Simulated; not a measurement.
# Rh2O2Br2, LDA: a self-consistent calculation at fixed positions

Program: an electronic-structure code (development build), plane waves with its own PAW datasets. The cell is a known structure type with other elements put in, at an estimated volume. It was generated, and needn't be a real material.

## Input

Lengths are in Å, energies in eV and positions fractional. Keys for the starting density, mixing and convergence are left out.

```yaml
crystal:
  lattice:
    - [3.89714, 0.0, 0.0]
    - [0.0, 3.260564, 0.0]
    - [0.0, 0.0, 8.433883]
  atoms:
    - { symbol: Rh, position: [0.25, 0.25, 0.102], spin: 1, spin_axis: [0.82934, -0.3853, -0.40464] }
    - { symbol: Rh, position: [0.75, 0.75, 0.898], spin: 1, spin_axis: [-0.10383, 0.82439, 0.55642] }
    - { symbol: O, position: [0.25, 0.75, 0.965] }
    - { symbol: O, position: [0.75, 0.25, 0.035] }
    - { symbol: Br, position: [0.25, 0.75, 0.32] }
    - { symbol: Br, position: [0.75, 0.25, 0.68] }
kpoints:
  mp_grid: { grid: [5, 6, 2], shift: [0.0, 0.0, 0.0] }
magnetization:
  noncollinear: true
  spin_orbit: false
scf:
  occupations: { method: gaussian, width: 0.2905 }
hamiltonian:
  pseudopotentials: { kind: paw }
  xc: lda
basis:
  ecutwfc: 420
```

## Result

- Free energy: -19052.9838 eV per cell, -3175.4973 eV per atom (its zero depends on the PAW datasets)
- Energy extrapolated to zero smearing: -19052.9592 eV per cell
- Valence electrons: 60
- k-points at the start of the run: 24
- Spin: spinor wavefunctions, with every site's spin moment under 0.01 μB

Electrons near each atom are the smooth valence density's integral over a sphere (radii in Å: Rh 1.40, O 0.95, Br 1.40). The spheres may overlap, only waves up to 11 Å⁻¹ are summed, and the values aren't ionic charges.

| Atom | Electrons |
|---|---|
| Rh 1 | 16.72 |
| Rh 2 | 16.72 |
| O 3 | 5.71 |
| O 4 | 5.71 |
| Br 5 | 6.13 |
| Br 6 | 6.13 |

Long-wave Fourier components of the smooth valence density, as its integral over the cell times exp(-iG·r), in electrons:

| h k l | d, Å | Re | Im |
|---|---|---|---|
| 0 0 1 | 8.434 | 31.3 | 0.00 |
| 0 0 2 | 4.217 | 10.9 | 0.00 |
| 1 0 1 | 3.538 | -18.7 | 0.00 |
| 1 0 -1 | 3.538 | 18.7 | 0.00 |
| 0 1 1 | 3.041 | -9.49 | 0.00 |
| 0 1 -1 | 3.041 | 9.49 | 0.00 |
| 1 0 2 | 2.862 | -12.1 | 0.00 |
| 1 0 -2 | 2.862 | 12.1 | 0.00 |
| 0 0 3 | 2.811 | 4.49 | 0.00 |
| 0 1 2 | 2.579 | -24.2 | 0.00 |
| 0 1 -2 | 2.579 | 24.2 | 0.00 |
| 1 1 0 | 2.501 | -6.62 | 0.00 |
| 1 -1 0 | 2.501 | 6.62 | 0.00 |
| 1 1 1 | 2.398 | -7.93 | 0.00 |

This state isn't known to be the ground state.
